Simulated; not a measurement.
# Be2Zn2P2, HSE06: a self-consistent calculation at fixed positions

Program: an electronic-structure code (development build), plane waves with its own PAW datasets. The cell is a known structure type with other elements put in, at an estimated volume. It was generated, and needn't be a real material.

## Input

Lengths are in Å, energies in eV and positions fractional. Keys for the starting density, mixing and convergence are left out.

```yaml
crystal:
  lattice:
    - [3.631558, 0.0, 0.0]
    - [0.0, 3.631558, 0.0]
    - [0.0, 0.0, 6.056278]
  atoms:
    - { symbol: Be, position: [0.0, 0.0, 0.0] }
    - { symbol: Be, position: [0.5, 0.5, 0.0] }
    - { symbol: Zn, position: [0.5, 0.0, 0.659] }
    - { symbol: Zn, position: [0.0, 0.5, 0.341] }
    - { symbol: P, position: [0.5, 0.0, 0.219] }
    - { symbol: P, position: [0.0, 0.5, 0.781] }
kpoints:
  mp_grid: { grid: [3, 3, 2], shift: [0, 0, 0] }
magnetization:
  spin_polarized: false
scf:
  occupations: { method: fermi_dirac }
hamiltonian:
  pseudopotentials: { kind: paw }
  xc: hse06
basis:
  ecutwfc: 420
```

## Result

The hybrid ran on the mesh above. Its free energy and density were then corrected to a 5×5×3 mesh, by adding the change that a PBE run showed between the two meshes.

- Free energy: -8335.5593 eV per cell, -1389.2599 eV per atom (its zero depends on the PAW datasets)
- Valence electrons: 38
- k-points at the start of the run: 6
- Spin: not polarised

Electrons near each atom are the smooth valence density's integral over a sphere (radii in Å: Be 1.31, Zn 1.40, P 1.39). The spheres may overlap, only waves up to 11 Å⁻¹ are summed, and the values aren't ionic charges.

| Atom | Electrons |
|---|---|
| Be 1 | 2.18 |
| Be 2 | 2.18 |
| Zn 3 | 11.25 |
| Zn 4 | 11.25 |
| P 5 | 4.79 |
| P 6 | 4.79 |

Long-wave Fourier components of the smooth valence density, as its integral over the cell times exp(-iG·r), in electrons:

| h k l | d, Å | Re | Im |
|---|---|---|---|
| 0 0 1 | 6.056 | -7.21 | 0.00 |
| 0 1 1 | 3.115 | 0.00 | 10.7 |
| 0 1 -1 | 3.115 | 0.00 | -10.7 |
| 1 0 1 | 3.115 | 0.00 | -10.7 |
| 1 0 -1 | 3.115 | 0.00 | 10.7 |
| 0 0 2 | 3.028 | -9.29 | 0.00 |
| 1 1 0 | 2.568 | -17.2 | 0.00 |
| 1 -1 0 | 2.568 | -17.2 | 0.00 |
| 1 1 1 | 2.364 | 7.95 | 0.00 |
| 1 1 -1 | 2.364 | 7.95 | 0.00 |
| 1 -1 1 | 2.364 | 7.95 | 0.00 |
| 1 -1 -1 | 2.364 | 7.95 | 0.00 |
| 0 1 2 | 2.326 | 0.00 | -13.7 |
| 0 1 -2 | 2.326 | 0.00 | 13.7 |

This state isn't known to be the ground state.
